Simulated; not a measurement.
# PdCoO2, B3LYP5: a self-consistent calculation at fixed positions

Program: an electronic-structure code (development build), plane waves with its own PAW datasets. The cell is strained, with displaced atoms. It was generated, and needn't be a real material.

## Input

Lengths are in Å, energies in eV and positions fractional. Keys for the starting density, mixing and convergence are left out.

```yaml
crystal:
  lattice:
    - [1.445751, 2.505502, 3.4e-05]
    - [-1.447138, 2.506303, -0.000434]
    - [0.001442, -1.671086, 6.057214]
  atoms:
    - { symbol: Pd, position: [0.116346, 0.008303, 0.998684], spin: 1.0 }
    - { symbol: Co, position: [0.541429, 0.464559, 0.502988], spin: 3.0 }
    - { symbol: O, position: [0.139143, 0.095108, 0.366792] }
    - { symbol: O, position: [0.870137, 0.900516, 0.66285] }
kpoints:
  mp_grid: { grid: [4, 4, 2], shift: [0, 0, 0] }
magnetization:
  spin_polarized: true
scf:
  occupations: { method: fermi_dirac }
hamiltonian:
  pseudopotentials: { kind: paw }
  xc: b3lyp5
basis:
  ecutwfc: 420
```

## Result

The hybrid ran on the mesh above. Its free energy and density were then corrected to a 7×7×3 mesh, by adding the change that a BLYP run showed between the two meshes.

- Free energy: -13244.7535 eV per cell, -3311.1884 eV per atom (its zero depends on the PAW datasets)
- Valence electrons: 47
- k-points at the start of the run: 20
- Spin: collinear
- Total spin moment of the cell: about -0.1 μB

Electrons near each atom are the smooth valence density's integral over a sphere (radii in Å: Pd 1.40, Co 1.39, O 0.95). The spheres may overlap, only waves up to 11 Å⁻¹ are summed, and the values aren't ionic charges. The spin moments are the program's own, from other spheres that don't overlap.

| Atom | Electrons | Spin moment, μB |
|---|---|---|
| Pd 1 | 17.14 | -0.10 |
| Co 2 | 18.06 | -0.01 |
| O 3 | 5.78 | 0.00 |
| O 4 | 5.76 | -0.01 |

Long-wave Fourier components of the smooth valence density, as its integral over the cell times exp(-iG·r), in electrons:

| h k l | d, Å | Re | Im |
|---|---|---|---|
| 0 0 1 | 6.057 | -6.17 | 1.05 |
| 0 0 2 | 3.029 | 21.7 | 0.20 |
| 1 1 -1 | 2.482 | 1.19 | -6.21 |
| 0 1 0 | 2.482 | 5.07 | -2.90 |
| 1 0 0 | 2.482 | 1.51 | -3.75 |
| 0 1 -1 | 2.416 | 19.9 | 2.04 |
| 1 1 0 | 2.416 | 18.6 | -7.06 |
| 1 0 -1 | 2.415 | 19.2 | -8.85 |
| 1 1 -2 | 2.194 | 9.56 | -7.18 |
| 0 1 1 | 2.194 | 12.1 | 2.25 |
| 1 0 1 | 2.194 | 9.53 | -7.62 |
| 0 1 -2 | 2.063 | -6.53 | -4.04 |
| 1 1 1 | 2.063 | -9.64 | -4.32 |
| 1 0 -2 | 2.062 | -9.49 | -4.03 |

This state isn't known to be the ground state. A hybrid can settle in a wrong state on a partly filled d or f shell, so these values are doubtful.
